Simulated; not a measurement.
# Ca2Ni2Ga4, PBE: a self-consistent calculation at fixed positions

Program: an electronic-structure code (development build), plane waves with its own PAW datasets. The cell is strained, with displaced atoms. It was generated, and needn't be a real material.

## Input

Lengths are in Å, energies in eV and positions fractional. Keys for the starting density, mixing and convergence are left out.

```yaml
crystal:
  lattice:
    - [3.977879, -0.041384, -0.018045]
    - [2.041789, -5.095559, -0.092649]
    - [0.030948, -0.112308, -6.946023]
  atoms:
    - { symbol: Ca, position: [0.441051, 0.100206, 0.260737] }
    - { symbol: Ca, position: [0.565421, 0.888762, 0.721123] }
    - { symbol: Ni, position: [0.235129, 0.460737, 0.770802], spin: 2, spin_axis: [-0.39971, 0.25658, 0.88] }
    - { symbol: Ni, position: [0.755725, 0.526175, 0.227897], spin: 2, spin_axis: [-0.17782, -0.07707, -0.98104] }
    - { symbol: Ga, position: [0.191225, 0.665983, 0.444932] }
    - { symbol: Ga, position: [0.803798, 0.366003, 0.940417] }
    - { symbol: Ga, position: [0.819104, 0.317137, 0.581535] }
    - { symbol: Ga, position: [0.110669, 0.683384, 0.053163] }
kpoints:
  mp_grid: { grid: [5, 4, 3], shift: [0.5, 0.0, 0.5] }
magnetization:
  noncollinear: true
  spin_orbit: false
scf:
  occupations: { method: cold, width: 0.1897 }
hamiltonian:
  pseudopotentials: { kind: paw }
  xc: pbe
basis:
  ecutwfc: 420
```

## Result

- Free energy: -30448.1776 eV per cell, -3806.0222 eV per atom (its zero depends on the PAW datasets)
- Energy extrapolated to zero smearing: -30448.1799 eV per cell
- Valence electrons: 108
- k-points at the start of the run: 31
- Spin: spinor wavefunctions, with every site's spin moment under 0.01 μB

Electrons near each atom are the smooth valence density's integral over a sphere (radii in Å: Ca 1.40, Ni 1.38, Ga 1.40). The spheres may overlap, only waves up to 11 Å⁻¹ are summed, and the values aren't ionic charges.

| Atom | Electrons |
|---|---|
| Ca 1 | 8.55 |
| Ca 2 | 8.58 |
| Ni 3 | 18.03 |
| Ni 4 | 17.96 |
| Ga 5 | 12.15 |
| Ga 6 | 12.50 |
| Ga 7 | 12.21 |
| Ga 8 | 12.32 |

Long-wave Fourier components of the smooth valence density, as its integral over the cell times exp(-iG·r), in electrons:

| h k l | d, Å | Re | Im |
|---|---|---|---|
| 0 0 1 | 6.943 | 3.18 | 2.17 |
| 0 1 0 | 5.072 | -41.8 | 0.46 |
| 0 1 1 | 4.160 | 4.16 | -0.71 |
| 0 1 -1 | 4.034 | -18.6 | 2.50 |
| 1 1 0 | 3.729 | -0.03 | 0.41 |
| 1 0 0 | 3.677 | 8.86 | 3.12 |
| 0 0 2 | 3.471 | -12.7 | -3.18 |
| 1 1 1 | 3.313 | -15.7 | 0.29 |
| 1 1 -1 | 3.258 | 7.88 | 0.09 |
| 1 0 -1 | 3.255 | -6.34 | 2.75 |
| 1 0 1 | 3.244 | 15.7 | 3.79 |
| 0 1 2 | 2.909 | 5.30 | 2.01 |
| 0 1 -2 | 2.822 | 3.70 | 6.21 |
| 1 2 0 | 2.603 | -26.9 | 0.50 |

This state isn't known to be the ground state.
